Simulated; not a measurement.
# Rh2Y, a composed functional: a self-consistent calculation at fixed positions

Program: an electronic-structure code (development build), plane waves with its own PAW datasets. The cell is a known structure type with other elements put in, at an estimated volume. It was generated, and needn't be a real material.

## Input

Lengths are in Å, energies in eV and positions fractional. Keys for the starting density, mixing and convergence are left out.

```yaml
crystal:
  lattice:
    - [4.023845, 0.0, 0.0]
    - [-2.011922, 3.484753, 0.0]
    - [0.0, 0.0, 3.9227]
  atoms:
    - { symbol: Rh, position: [0.3333, 0.6667, 0.5] }
    - { symbol: Rh, position: [0.6666, 0.3333, 0.5] }
    - { symbol: "Y", position: [0.0, 0.0, 0.0] }
kpoints:
  mp_grid: { grid: [5, 5, 5], shift: [0.0, 0.0, 0.5] }
magnetization:
  spin_polarized: false
scf:
  occupations: { method: fermi_dirac }
  lower_state_search: "off"
hamiltonian:
  pseudopotentials: { kind: paw }
  xc:
    exchange: { pbe: { weight: 1.0, kappa: 0.957, mu: 0.2201 } }
    correlation: pbesol
basis:
  ecutwfc: 420
```

## Result

- Free energy: -16687.7839 eV per cell, -5562.5946 eV per atom (its zero depends on the PAW datasets)
- Energy extrapolated to zero smearing: -16687.7192 eV per cell
- Valence electrons: 45
- k-points at the start of the run: 27
- Spin: not polarised

Electrons near each atom are the smooth valence density's integral over a sphere (radii in Å: Rh 1.40, Y 1.40). The spheres may overlap, only waves up to 11 Å⁻¹ are summed, and the values aren't ionic charges.

| Atom | Electrons |
|---|---|
| Rh 1 | 16.77 |
| Rh 2 | 16.77 |
| Y 3 | 8.94 |

Long-wave Fourier components of the smooth valence density, as its integral over the cell times exp(-iG·r), in electrons:

| h k l | d, Å | Re | Im |
|---|---|---|---|
| 0 0 1 | 3.923 | -18.9 | 0.00 |
| 0 1 0 | 3.485 | -5.82 | 0.00 |
| 1 0 0 | 3.485 | -5.83 | 0.00 |
| 1 -1 0 | 3.485 | -5.83 | 0.00 |
| 0 1 1 | 2.605 | 13.7 | 0.00 |
| 0 1 -1 | 2.605 | 13.7 | 0.00 |
| 1 0 1 | 2.605 | 13.7 | 0.00 |
| 1 0 -1 | 2.605 | 13.7 | 0.00 |
| 1 -1 1 | 2.605 | 13.7 | 0.00 |
| 1 -1 -1 | 2.605 | 13.7 | 0.00 |
| 1 1 0 | 2.012 | 16.4 | 0.00 |
| 1 -2 0 | 2.012 | 16.4 | 0.00 |
| 2 -1 0 | 2.012 | 16.4 | 0.01 |
| 0 0 2 | 1.961 | 15.4 | 0.00 |

This state isn't known to be the ground state.
